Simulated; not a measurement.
# Se4Cr3, LDA: a self-consistent calculation at fixed positions

Program: an electronic-structure code (development build), plane waves with its own PAW datasets. The cell is a slab in vacuum. It was generated, and needn't be a real material.

## Input

Lengths are in Å, energies in eV and positions fractional. Keys for the starting density, mixing and convergence are left out.

```yaml
crystal:
  lattice:
    - [11.007022, 0.0, 0.0]
    - [-0.645239, 3.559055, 0.0]
    - [0.0, 0.0, 11.830473]
  atoms:
    - { symbol: Se, position: [0.927202, 0.955328, 0.227417] }
    - { symbol: Se, position: [0.607167, 0.791662, 0.058894] }
    - { symbol: Cr, position: [0.354506, 0.688076, 0.095302] }
    - { symbol: Cr, position: [0.142772, 0.047926, 0.199849] }
    - { symbol: Se, position: [0.130361, 0.536206, 0.062759] }
    - { symbol: Se, position: [0.387384, 0.195384, 0.220728] }
    - { symbol: Cr, position: [0.762866, 0.34727, 0.147781] }
kpoints:
  mp_grid: { grid: [2, 5, 1], shift: [0.0, 0.5, 0.0] }
magnetization:
  spin_polarized: false
scf:
  occupations: { method: fermi_dirac }
  lower_state_search: "off"
hamiltonian:
  pseudopotentials: { kind: paw }
  xc: lda
basis:
  ecutwfc: 420
```

## Result

- Free energy: -31496.2351 eV per cell, -4499.4622 eV per atom (its zero depends on the PAW datasets)
- Energy extrapolated to zero smearing: -31495.8807 eV per cell
- Valence electrons: 106
- k-points at the start of the run: 6
- Spin: not polarised

Electrons near each atom are the smooth valence density's integral over a sphere (radii in Å: Se 1.40, Cr 1.40). The spheres may overlap, only waves up to 11 Å⁻¹ are summed, and the values aren't ionic charges.

| Atom | Electrons |
|---|---|
| Se 1 | 14.95 |
| Se 2 | 14.82 |
| Cr 3 | 13.26 |
| Cr 4 | 13.27 |
| Se 5 | 15.04 |
| Se 6 | 15.05 |
| Cr 7 | 12.80 |

Long-wave Fourier components of the smooth valence density, as its integral over the cell times exp(-iG·r), in electrons:

| h k l | d, Å | Re | Im |
|---|---|---|---|
| 0 0 1 | 11.831 | 57.4 | -73.6 |
| 1 0 0 | 10.831 | 1.86 | -12.6 |
| 1 0 1 | 7.989 | -14.1 | -12.0 |
| 1 0 -1 | 7.989 | 3.94 | -0.26 |
| 0 0 2 | 5.915 | -15.4 | -59.7 |
| 2 0 0 | 5.415 | -4.70 | -0.90 |
| 1 0 2 | 5.191 | -18.3 | 4.94 |
| 1 0 -2 | 5.191 | -6.38 | 0.21 |
| 2 0 1 | 4.924 | 4.34 | -11.9 |
| 2 0 -1 | 4.924 | -17.7 | -16.5 |
| 2 0 2 | 3.994 | -8.68 | -17.4 |
| 2 0 -2 | 3.994 | 0.97 | -37.7 |
| 0 0 3 | 3.943 | -23.2 | -8.88 |
| 1 0 3 | 3.705 | -4.75 | 13.6 |

This state isn't known to be the ground state.
